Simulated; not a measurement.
# Fe2Ni4Se8, r2SCAN: a self-consistent calculation at fixed positions

Program: an electronic-structure code (development build), plane waves with its own PAW datasets. The cell is a known structure type with other elements put in, then strained and with its atoms displaced. It was generated, and needn't be a real material.

## Input

Lengths are in Å, energies in eV and positions fractional. Keys for the starting density, mixing and convergence are left out.

```yaml
crystal:
  lattice:
    - [0.045337, 5.008352, 5.030572]
    - [5.063889, 0.016528, 5.059381]
    - [5.078592, 5.051864, 0.001826]
  atoms:
    - { symbol: Fe, position: [0.120108, 0.117639, 0.153875] }
    - { symbol: Fe, position: [0.860284, 0.875222, 0.863315] }
    - { symbol: Ni, position: [0.487756, 0.504917, 0.514673] }
    - { symbol: Ni, position: [0.00321, 0.509577, 0.494107] }
    - { symbol: Ni, position: [0.511387, 0.478301, 0.015562] }
    - { symbol: Ni, position: [0.492951, 0.005974, 0.518166] }
    - { symbol: Se, position: [0.29612, 0.255981, 0.237001] }
    - { symbol: Se, position: [0.280232, 0.719638, 0.752469] }
    - { symbol: Se, position: [0.258978, 0.290359, 0.719848] }
    - { symbol: Se, position: [0.748935, 0.261328, 0.736561] }
    - { symbol: Se, position: [0.743203, 0.240284, 0.245867] }
    - { symbol: Se, position: [0.718851, 0.739973, 0.754275] }
    - { symbol: Se, position: [0.255976, 0.718696, 0.282289] }
    - { symbol: Se, position: [0.761555, 0.75005, 0.280367] }
kpoints:
  mp_grid: { grid: [3, 3, 3], shift: [0.5, 0.5, 0.5] }
magnetization:
  spin_polarized: false
scf:
  occupations: { method: fermi_dirac }
  lower_state_search: "off"
hamiltonian:
  pseudopotentials: { kind: paw }
  xc: r2scan
basis:
  ecutwfc: 500
```

## Result

- Free energy: -76179.6055 eV per cell, -5441.4004 eV per atom (its zero depends on the PAW datasets)
- Energy extrapolated to zero smearing: -76179.4425 eV per cell
- Valence electrons: 232
- k-points at the start of the run: 14
- Spin: not polarised

Electrons near each atom are the smooth valence density's integral over a sphere (radii in Å: Fe 1.40, Ni 1.38, Se 1.40). The spheres may overlap, only waves up to 11 Å⁻¹ are summed, and the values aren't ionic charges.

| Atom | Electrons |
|---|---|
| Fe 1 | 15.80 |
| Fe 2 | 15.78 |
| Ni 3 | 17.94 |
| Ni 4 | 17.85 |
| Ni 5 | 17.98 |
| Ni 6 | 17.79 |
| Se 7 | 15.23 |
| Se 8 | 15.12 |
| Se 9 | 15.14 |
| Se 10 | 15.14 |
| Se 11 | 15.23 |
| Se 12 | 15.23 |
| Se 13 | 15.18 |
| Se 14 | 15.09 |

Long-wave Fourier components of the smooth valence density, as its integral over the cell times exp(-iG·r), in electrons:

| h k l | d, Å | Re | Im |
|---|---|---|---|
| 1 1 1 | 5.842 | 19.8 | -3.26 |
| 0 0 1 | 5.839 | -22.6 | 0.51 |
| 0 1 0 | 5.816 | -22.5 | -0.93 |
| 1 0 0 | 5.772 | -23.6 | 0.63 |
| 0 1 1 | 5.048 | -2.82 | -8.48 |
| 1 1 0 | 5.044 | 1.40 | 11.7 |
| 1 0 1 | 5.021 | -4.19 | -0.02 |
| 1 1 2 | 3.582 | -25.0 | -3.84 |
| 1 2 1 | 3.579 | -24.3 | -0.07 |
| 0 1 -1 | 3.568 | 26.9 | -0.61 |
| 1 0 -1 | 3.557 | 23.5 | 10.8 |
| 2 1 1 | 3.549 | -26.5 | 4.86 |
| 1 -1 0 | 3.539 | 24.9 | 4.35 |
| 1 2 2 | 3.056 | -42.6 | 3.63 |

This state isn't known to be the ground state.
